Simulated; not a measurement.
# Ca4H8, BLYP: a self-consistent calculation at fixed positions

Program: an electronic-structure code (development build), plane waves with its own PAW datasets. The cell matches entry 4103660 of the Crystallography Open Database, at 1.025 times its volume per atom.

## Input

Lengths are in Å, energies in eV and positions fractional. Keys for the starting density, mixing and convergence are left out.

```yaml
crystal:
  lattice:
    - [6.0183, 0.0, 0.0]
    - [0.0, 3.631587, 0.0]
    - [0.0, 0.0, 6.889349]
  atoms:
    - { symbol: Ca, position: [0.26043, 0.25, 0.39014] }
    - { symbol: Ca, position: [0.23957, 0.75, 0.89014] }
    - { symbol: Ca, position: [0.76043, 0.25, 0.10986] }
    - { symbol: Ca, position: [0.73957, 0.75, 0.60986] }
    - { symbol: H, position: [0.138, 0.25, 0.072] }
    - { symbol: H, position: [0.362, 0.75, 0.572] }
    - { symbol: H, position: [0.638, 0.25, 0.428] }
    - { symbol: H, position: [0.862, 0.75, 0.928] }
    - { symbol: H, position: [0.029, 0.25, 0.672] }
    - { symbol: H, position: [0.471, 0.75, 0.172] }
    - { symbol: H, position: [0.529, 0.25, 0.828] }
    - { symbol: H, position: [0.971, 0.75, 0.328] }
kpoints:
  mp_grid: { grid: [3, 5, 3], shift: [0.0, 0.5, 0.0] }
magnetization:
  spin_polarized: false
scf:
  occupations: { method: fermi_dirac }
  lower_state_search: "off"
hamiltonian:
  pseudopotentials: { kind: paw }
  xc: blyp
basis:
  ecutwfc: 420
```

## Result

- Free energy: -7425.2181 eV per cell, -618.7682 eV per atom (its zero depends on the PAW datasets)
- Energy extrapolated to zero smearing: -7425.2181 eV per cell
- Valence electrons: 48
- k-points at the start of the run: 12
- Spin: not polarised

Electrons near each atom are the smooth valence density's integral over a sphere (radii in Å: Ca 1.40, H 0.66). The spheres may overlap, only waves up to 11 Å⁻¹ are summed, and the values aren't ionic charges.

| Atom | Electrons |
|---|---|
| Ca 1 | 8.43 |
| Ca 2 | 8.43 |
| Ca 3 | 8.43 |
| Ca 4 | 8.43 |
| H 5 | 0.70 |
| H 6 | 0.70 |
| H 7 | 0.70 |
| H 8 | 0.70 |
| H 9 | 0.65 |
| H 10 | 0.65 |
| H 11 | 0.65 |
| H 12 | 0.65 |

Long-wave Fourier components of the smooth valence density, as its integral over the cell times exp(-iG·r), in electrons:

| h k l | d, Å | Re | Im |
|---|---|---|---|
| 1 0 1 | 4.532 | 2.01 | 0.00 |
| 1 0 -1 | 4.532 | 2.01 | 0.00 |
| 0 0 2 | 3.445 | 5.09 | 0.00 |
| 0 1 1 | 3.213 | -13.6 | 0.00 |
| 0 1 -1 | 3.213 | 13.6 | 0.00 |
| 2 0 0 | 3.009 | -19.9 | 0.00 |
| 1 0 2 | 2.990 | 19.5 | 0.00 |
| 1 0 -2 | 2.990 | -19.5 | 0.00 |
| 1 1 1 | 2.834 | 14.6 | 0.00 |
| 1 1 -1 | 2.834 | 14.6 | 0.00 |
| 1 -1 1 | 2.834 | -14.6 | 0.00 |
| 1 -1 -1 | 2.834 | -14.6 | 0.00 |
| 2 0 1 | 2.758 | 1.31 | 0.00 |
| 2 0 -1 | 2.758 | -1.31 | 0.00 |

This state isn't known to be the ground state.
